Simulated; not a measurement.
# Cu2Sc2O4, r2SCAN +U: a self-consistent calculation at fixed positions

Program: an electronic-structure code (development build), plane waves with its own PAW datasets. The cell matches entry 4000157 of the Crystallography Open Database, at 0.980 times its volume per atom.

## Input

Lengths are in Å, energies in eV and positions fractional. Keys for the starting density, mixing and convergence are left out.

```yaml
crystal:
  lattice:
    - [3.19502033, 0.0, 0.0]
    - [-1.59751016, 2.76697125, 0.0]
    - [0.0, 0.0, 11.33351582]
  atoms:
    - { symbol: Cu, position: [0.3333, 0.6667, 0.25] }
    - { symbol: Cu, position: [0.6666, 0.3333, 0.75] }
    - { symbol: Sc, position: [0.0, 0.0, 0.0] }
    - { symbol: Sc, position: [0.0, 0.0, 0.5] }
    - { symbol: O, position: [0.3333, 0.6667, 0.08941] }
    - { symbol: O, position: [0.6666, 0.3333, 0.58941] }
    - { symbol: O, position: [0.3333, 0.6667, 0.41059] }
    - { symbol: O, position: [0.6667, 0.3334, 0.91059] }
kpoints:
  mp_grid: { grid: [6, 6, 2], shift: [0.0, 0.0, 0.5] }
magnetization:
  spin_polarized: false
scf:
  occupations: { method: fermi_dirac }
hamiltonian:
  pseudopotentials: { kind: paw }
  xc: r2scan
  hubbard:
    projectors: all-electron-ortho-atomic
    sites: [{ species: Cu, l: d, u_eff: 3.95 }]
basis:
  ecutwfc: 500
```

## Result

- Free energy: -19827.2719 eV per cell, -2478.4090 eV per atom (its zero depends on the PAW datasets)
- Energy extrapolated to zero smearing: -19827.2719 eV per cell
- Valence electrons: 84
- k-points at the start of the run: 36
- Spin: not polarised

Electrons near each atom are the smooth valence density's integral over a sphere (radii in Å: Cu 1.40, Sc 1.40, O 0.95). The spheres may overlap, only waves up to 11 Å⁻¹ are summed, and the values aren't ionic charges.

| Atom | Electrons |
|---|---|
| Cu 1 | 19.10 |
| Cu 2 | 19.10 |
| Sc 3 | 10.01 |
| Sc 4 | 10.00 |
| O 5 | 5.83 |
| O 6 | 5.83 |
| O 7 | 5.83 |
| O 8 | 5.83 |

Eigenvalues of the Hubbard occupation matrices (for one spin):

- Cu 1 3d: 0.88 1.00 1.00 1.00 1.00
- Cu 2 3d: 0.88 1.00 1.00 1.00 1.00

Long-wave Fourier components of the smooth valence density, as its integral over the cell times exp(-iG·r), in electrons:

| h k l | d, Å | Re | Im |
|---|---|---|---|
| 0 0 2 | 5.667 | -7.14 | 0.00 |
| 0 0 4 | 2.833 | 29.7 | 0.00 |
| 0 1 0 | 2.767 | -11.0 | 0.00 |
| 1 0 0 | 2.767 | -11.0 | -0.01 |
| 1 -1 0 | 2.767 | -11.0 | -0.01 |
| 0 1 1 | 2.688 | 31.7 | 0.00 |
| 0 1 -1 | 2.688 | -31.7 | 0.00 |
| 1 0 1 | 2.688 | -31.7 | -0.01 |
| 1 0 -1 | 2.688 | 31.7 | 0.01 |
| 1 -1 1 | 2.688 | 31.7 | 0.01 |
| 1 -1 -1 | 2.688 | -31.7 | -0.01 |
| 0 1 2 | 2.486 | 20.4 | 0.00 |
| 0 1 -2 | 2.486 | 20.4 | 0.00 |
| 1 0 2 | 2.486 | 20.4 | 0.01 |

This state isn't known to be the ground state.
